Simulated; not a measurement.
# In2Cl6O, a composed functional: a self-consistent calculation at fixed positions

Program: an electronic-structure code (development build), plane waves with its own PAW datasets. The cell is a crystal's, with a point defect. It was generated, and needn't be a real material.

## Input

Lengths are in Å, energies in eV and positions fractional. Keys for the starting density, mixing and convergence are left out.

```yaml
crystal:
  lattice:
    - [6.476207, -0.003039, -0.009361]
    - [3.240765, -5.678363, 0.008747]
    - [2.112091, 0.013482, -6.108367]
  atoms:
    - { symbol: In, position: [0.17772, 0.673595, 0.03408] }
    - { symbol: In, position: [0.782966, 0.398787, 0.033301] }
    - { symbol: Cl, position: [0.206698, 0.019638, 0.751276] }
    - { symbol: Cl, position: [0.753982, 0.014269, 0.22985] }
    - { symbol: Cl, position: [0.964604, 0.64212, 0.736696] }
    - { symbol: Cl, position: [0.385249, 0.688465, 0.231236] }
    - { symbol: Cl, position: [0.046034, 0.363607, 0.25821] }
    - { symbol: Cl, position: [0.563946, 0.375715, 0.769224] }
    - { symbol: O, position: [0.688419, 0.718392, 0.428933] }
kpoints:
  mp_grid: { grid: [2, 2, 2], shift: [0, 0, 0] }
magnetization:
  spin_polarized: false
scf:
  occupations: { method: fermi_dirac }
hamiltonian:
  pseudopotentials: { kind: paw }
  xc:
    exchange: pbe
    correlation: pbe
    exx: { coeff: 0.24, omega: 0.178 }
basis:
  ecutwfc: 420
```

## Result

The hybrid ran on the mesh above. Its free energy and density were then corrected to a 4×3×3 mesh, by adding the change that a PBE run showed between the two meshes.

- Free energy: -18251.5574 eV per cell, -2027.9508 eV per atom (its zero depends on the PAW datasets)
- Valence electrons: 74
- k-points at the start of the run: 8
- Spin: not polarised

Electrons near each atom are the smooth valence density's integral over a sphere (radii in Å: In 1.40, Cl 1.28, O 0.95). The spheres may overlap, only waves up to 11 Å⁻¹ are summed, and the values aren't ionic charges.

| Atom | Electrons |
|---|---|
| In 1 | 11.45 |
| In 2 | 11.26 |
| Cl 3 | 6.15 |
| Cl 4 | 6.16 |
| Cl 5 | 6.16 |
| Cl 6 | 6.39 |
| Cl 7 | 6.17 |
| Cl 8 | 6.20 |
| O 9 | 5.21 |

Long-wave Fourier components of the smooth valence density, as its integral over the cell times exp(-iG·r), in electrons:

| h k l | d, Å | Re | Im |
|---|---|---|---|
| 0 0 1 | 6.105 | 17.6 | -6.54 |
| 0 1 0 | 5.677 | -16.6 | 8.77 |
| 1 1 0 | 5.391 | 8.50 | -4.05 |
| 1 0 0 | 5.380 | 7.79 | 4.18 |
| 1 0 1 | 4.785 | 10.8 | -3.20 |
| 1 1 1 | 4.778 | 14.3 | 2.56 |
| 0 1 -1 | 4.167 | -13.5 | -3.45 |
| 0 1 1 | 4.147 | -6.78 | -0.48 |
| 1 1 -1 | 3.565 | 14.6 | 1.48 |
| 1 0 -1 | 3.556 | 1.74 | -2.98 |
| 1 2 0 | 3.222 | -11.2 | 1.92 |
| 1 -1 0 | 3.215 | -11.0 | -3.74 |
| 2 1 1 | 3.185 | 8.01 | -2.12 |
| 1 -1 1 | 3.077 | 2.63 | -0.03 |

This state isn't known to be the ground state.
